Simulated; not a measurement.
# K4Cu2As2, LDA: a self-consistent calculation at fixed positions

Program: an electronic-structure code (development build), plane waves with its own PAW datasets. The cell is a known structure type with other elements put in, at an estimated volume. It was generated, and needn't be a real material.

## Input

Lengths are in Å, energies in eV and positions fractional. Keys for the starting density, mixing and convergence are left out.

```yaml
crystal:
  lattice:
    - [4.890122, 3.865246, 0.0]
    - [4.890122, -3.865246, 0.0]
    - [0.0, 0.0, -5.875955]
  atoms:
    - { symbol: K, position: [0.6873, 0.9699, 0.753] }
    - { symbol: K, position: [0.3127, 0.0301, 0.253] }
    - { symbol: K, position: [0.9699, 0.6873, 0.247] }
    - { symbol: K, position: [0.0301, 0.3127, 0.747] }
    - { symbol: Cu, position: [0.4982, 0.4982, 0.0] }
    - { symbol: Cu, position: [0.5018, 0.5018, 0.5] }
    - { symbol: As, position: [0.2419, 0.7581, 0.75] }
    - { symbol: As, position: [0.7581, 0.2419, 0.25] }
kpoints:
  mp_grid: { grid: [3, 3, 3], shift: [0.0, 0.0, 0.5] }
magnetization:
  spin_polarized: false
scf:
  occupations: { method: fermi_dirac }
  lower_state_search: "off"
hamiltonian:
  pseudopotentials: { kind: paw }
  xc: lda
basis:
  ecutwfc: 420
```

## Result

- Free energy: -28646.1529 eV per cell, -3580.7691 eV per atom (its zero depends on the PAW datasets)
- Energy extrapolated to zero smearing: -28646.1526 eV per cell
- Valence electrons: 104
- k-points at the start of the run: 8
- Spin: not polarised

Electrons near each atom are the smooth valence density's integral over a sphere (radii in Å: K 1.40, Cu 1.40, As 1.40). The spheres may overlap, only waves up to 11 Å⁻¹ are summed, and the values aren't ionic charges.

| Atom | Electrons |
|---|---|
| K 1 | 7.84 |
| K 2 | 7.84 |
| K 3 | 7.84 |
| K 4 | 7.84 |
| Cu 5 | 18.33 |
| Cu 6 | 18.33 |
| As 7 | 14.05 |
| As 8 | 14.05 |

Long-wave Fourier components of the smooth valence density, as the integral over the cell of the density times exp(-iG·r), in electrons:

| h k l | d, Å | Re | Im |
|---|---|---|---|
| 0 1 0 | 6.065 | -25.0 | 0.00 |
| 1 0 0 | 6.065 | -25.0 | 0.00 |
| 1 1 0 | 4.890 | 44.7 | 0.00 |
| 0 1 1 | 4.220 | -14.9 | -0.11 |
| 0 1 -1 | 4.220 | 14.9 | -0.11 |
| 1 0 1 | 4.220 | 14.9 | -0.11 |
| 1 0 -1 | 4.220 | -14.9 | -0.11 |
| 1 -1 0 | 3.865 | 3.66 | 0.00 |
| 1 1 1 | 3.759 | 0.00 | 1.09 |
| 1 1 -1 | 3.759 | 0.00 | 1.09 |
| 1 -1 1 | 3.229 | -18.8 | 0.00 |
| 1 -1 -1 | 3.229 | 18.8 | 0.00 |
| 0 2 0 | 3.032 | 11.4 | 0.00 |
| 2 0 0 | 3.032 | 11.4 | 0.00 |

This state isn't known to be the ground state.
